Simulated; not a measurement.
# Sc5Pt4Si6, a composed functional: a self-consistent calculation at fixed positions

Program: an electronic-structure code (development build), plane waves with its own PAW datasets. The cell is a known structure type with other elements put in, at an estimated volume. It was generated, and needn't be a real material.

## Input

Lengths are in Å, energies in eV and positions fractional. Keys for the starting density, mixing and convergence are left out.

```yaml
crystal:
  lattice:
    - [-2.005584, 4.770896, 6.636527]
    - [4.011168, 0.0, 0.0]
    - [2.005584, 4.770896, -6.636527]
  atoms:
    - { symbol: Sc, position: [0.0, 0.0, 0.0] }
    - { symbol: Sc, position: [0.27248, 0.27248, 0.72752] }
    - { symbol: Sc, position: [0.72752, 0.72752, 0.27248] }
    - { symbol: Sc, position: [0.6719, 0.5, 0.6719] }
    - { symbol: Sc, position: [0.3281, 0.5, 0.3281] }
    - { symbol: Pt, position: [0.43572, 0.16844, 0.09884] }
    - { symbol: Pt, position: [0.90116, 0.16844, 0.56428] }
    - { symbol: Pt, position: [0.56428, 0.83156, 0.90116] }
    - { symbol: Pt, position: [0.09884, 0.83156, 0.43572] }
    - { symbol: Si, position: [0.72997, 0.35364, 0.02269] }
    - { symbol: Si, position: [0.97731, 0.35364, 0.27003] }
    - { symbol: Si, position: [0.27003, 0.64636, 0.97731] }
    - { symbol: Si, position: [0.02269, 0.64636, 0.72997] }
    - { symbol: Si, position: [0.41114, 0.91114, 0.58886] }
    - { symbol: Si, position: [0.58886, 0.08886, 0.41114] }
kpoints:
  mp_grid: { grid: [3, 5, 3], shift: [0.0, 0.5, 0.0] }
magnetization:
  spin_polarized: false
scf:
  occupations: { method: gaussian, width: 0.0946 }
  lower_state_search: "off"
hamiltonian:
  pseudopotentials: { kind: paw }
  xc: { exchange: { pbe: 0.62, slater: 0.38 }, correlation: vwn5 }
basis:
  ecutwfc: 420
```

## Result

- Free energy: -64380.8871 eV per cell, -4292.0591 eV per atom (its zero depends on the PAW datasets)
- Energy extrapolated to zero smearing: -64380.8757 eV per cell
- Valence electrons: 151
- k-points at the start of the run: 16
- Spin: not polarised

Electrons near each atom are the smooth valence density's integral over a sphere (radii in Å: Sc 1.40, Pt 1.40, Si 1.40). The spheres may overlap, only waves up to 11 Å⁻¹ are summed, and the values aren't ionic charges.

| Atom | Electrons |
|---|---|
| Sc 1 | 9.39 |
| Sc 2 | 9.69 |
| Sc 3 | 9.69 |
| Sc 4 | 9.62 |
| Sc 5 | 9.62 |
| Pt 6 | 17.21 |
| Pt 7 | 17.21 |
| Pt 8 | 17.21 |
| Pt 9 | 17.21 |
| Si 10 | 3.71 |
| Si 11 | 3.71 |
| Si 12 | 3.71 |
| Si 13 | 3.71 |
| Si 14 | 3.80 |
| Si 15 | 3.80 |

Long-wave Fourier components of the smooth valence density, as its integral over the cell times exp(-iG·r), in electrons:

| h k l | d, Å | Re | Im |
|---|---|---|---|
| 1 0 0 | 7.748 | -5.70 | 0.00 |
| 0 0 1 | 7.748 | -5.70 | 0.00 |
| 1 0 -1 | 6.636 | -23.7 | 0.00 |
| 1 0 1 | 4.771 | -35.8 | 0.00 |
| 1 0 -2 | 4.014 | 7.80 | 0.00 |
| 2 0 -1 | 4.014 | 7.80 | 0.00 |
| 2 0 0 | 3.874 | 12.7 | 0.00 |
| 0 0 2 | 3.874 | 12.7 | 0.00 |
| 0 1 0 | 3.840 | 14.5 | 0.00 |
| 1 -1 -1 | 3.840 | 14.5 | 0.00 |
| 0 1 1 | 3.698 | 15.1 | 0.00 |
| 1 -1 0 | 3.698 | 15.1 | 0.00 |
| 2 0 -2 | 3.318 | 3.49 | 0.00 |
| 0 1 -1 | 3.230 | 2.47 | 0.00 |

This state isn't known to be the ground state.
